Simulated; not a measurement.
# Li6F2O8, a composed functional: a self-consistent calculation at fixed positions

Program: an electronic-structure code (development build), plane waves with its own PAW datasets. The cell is a known structure type with other elements put in, at an estimated volume. It was generated, and needn't be a real material.

## Input

Lengths are in Å, energies in eV and positions fractional. Keys for the starting density, mixing and convergence are left out.

```yaml
crystal:
  lattice:
    - [6.009989, 0.0, 0.0]
    - [0.0, 5.149426, 0.0]
    - [0.0, 0.0, 4.77202]
  atoms:
    - { symbol: Li, position: [0.2481, 0.3277, 0.986] }
    - { symbol: Li, position: [0.2519, 0.6723, 0.486] }
    - { symbol: Li, position: [0.7519, 0.3277, 0.986] }
    - { symbol: Li, position: [0.7481, 0.6723, 0.486] }
    - { symbol: Li, position: [0.5, 0.8428, 0.9893] }
    - { symbol: Li, position: [0.0, 0.1572, 0.4893] }
    - { symbol: F, position: [0.0, 0.8243, 0.0] }
    - { symbol: F, position: [0.5, 0.1757, 0.5] }
    - { symbol: O, position: [0.20777, 0.68676, 0.8961] }
    - { symbol: O, position: [0.29223, 0.31324, 0.3961] }
    - { symbol: O, position: [0.79223, 0.68676, 0.8961] }
    - { symbol: O, position: [0.70777, 0.31324, 0.3961] }
    - { symbol: O, position: [0.0, 0.1052, 0.9004] }
    - { symbol: O, position: [0.5, 0.8948, 0.4004] }
    - { symbol: O, position: [0.5, 0.1814, 0.8172] }
    - { symbol: O, position: [0.0, 0.8186, 0.3172] }
kpoints:
  mp_grid: { grid: [3, 4, 4], shift: [0.0, 0.0, 0.0] }
magnetization:
  spin_polarized: false
scf:
  occupations: { method: fermi_dirac, width: 0.0171 }
  lower_state_search: "off"
hamiltonian:
  pseudopotentials: { kind: paw }
  xc: { exchange: r2scan, correlation: pbe }
basis:
  ecutwfc: 500
```

## Result

- Free energy: -7370.9698 eV per cell, -460.6856 eV per atom (its zero depends on the PAW datasets)
- Energy extrapolated to zero smearing: -7370.9698 eV per cell
- Valence electrons: 80
- k-points at the start of the run: 18
- Spin: not polarised

Electrons near each atom are the smooth valence density's integral over a sphere (radii in Å: Li 1.40, F 0.96, O 0.95). The spheres may overlap, only waves up to 11 Å⁻¹ are summed, and the values aren't ionic charges.

| Atom | Electrons |
|---|---|
| Li 1 | 3.89 |
| Li 2 | 3.89 |
| Li 3 | 3.89 |
| Li 4 | 3.89 |
| Li 5 | 3.57 |
| Li 6 | 3.57 |
| F 7 | 6.85 |
| F 8 | 6.85 |
| O 9 | 5.63 |
| O 10 | 5.63 |
| O 11 | 5.63 |
| O 12 | 5.63 |
| O 13 | 5.62 |
| O 14 | 5.62 |
| O 15 | 5.64 |
| O 16 | 5.64 |

Long-wave Fourier components of the smooth valence density, as its integral over the cell times exp(-iG·r), in electrons:

| h k l | d, Å | Re | Im |
|---|---|---|---|
| 0 1 0 | 5.149 | 8.48 | 0.00 |
| 1 1 0 | 3.910 | 0.00 | 14.2 |
| 1 -1 0 | 3.910 | 0.00 | -14.2 |
| 1 0 1 | 3.737 | 15.0 | -0.33 |
| 1 0 -1 | 3.737 | 15.0 | 0.33 |
| 0 1 1 | 3.500 | 1.11 | 11.4 |
| 0 1 -1 | 3.500 | -1.11 | 11.4 |
| 1 1 1 | 3.025 | 4.98 | -0.61 |
| 1 1 -1 | 3.025 | 4.98 | 0.61 |
| 1 -1 1 | 3.025 | 4.98 | -0.61 |
| 1 -1 -1 | 3.025 | 4.98 | 0.61 |
| 2 0 0 | 3.005 | 8.00 | 0.00 |
| 2 1 0 | 2.595 | 24.2 | 0.00 |
| 2 -1 0 | 2.595 | 24.2 | 0.00 |

This state isn't known to be the ground state.
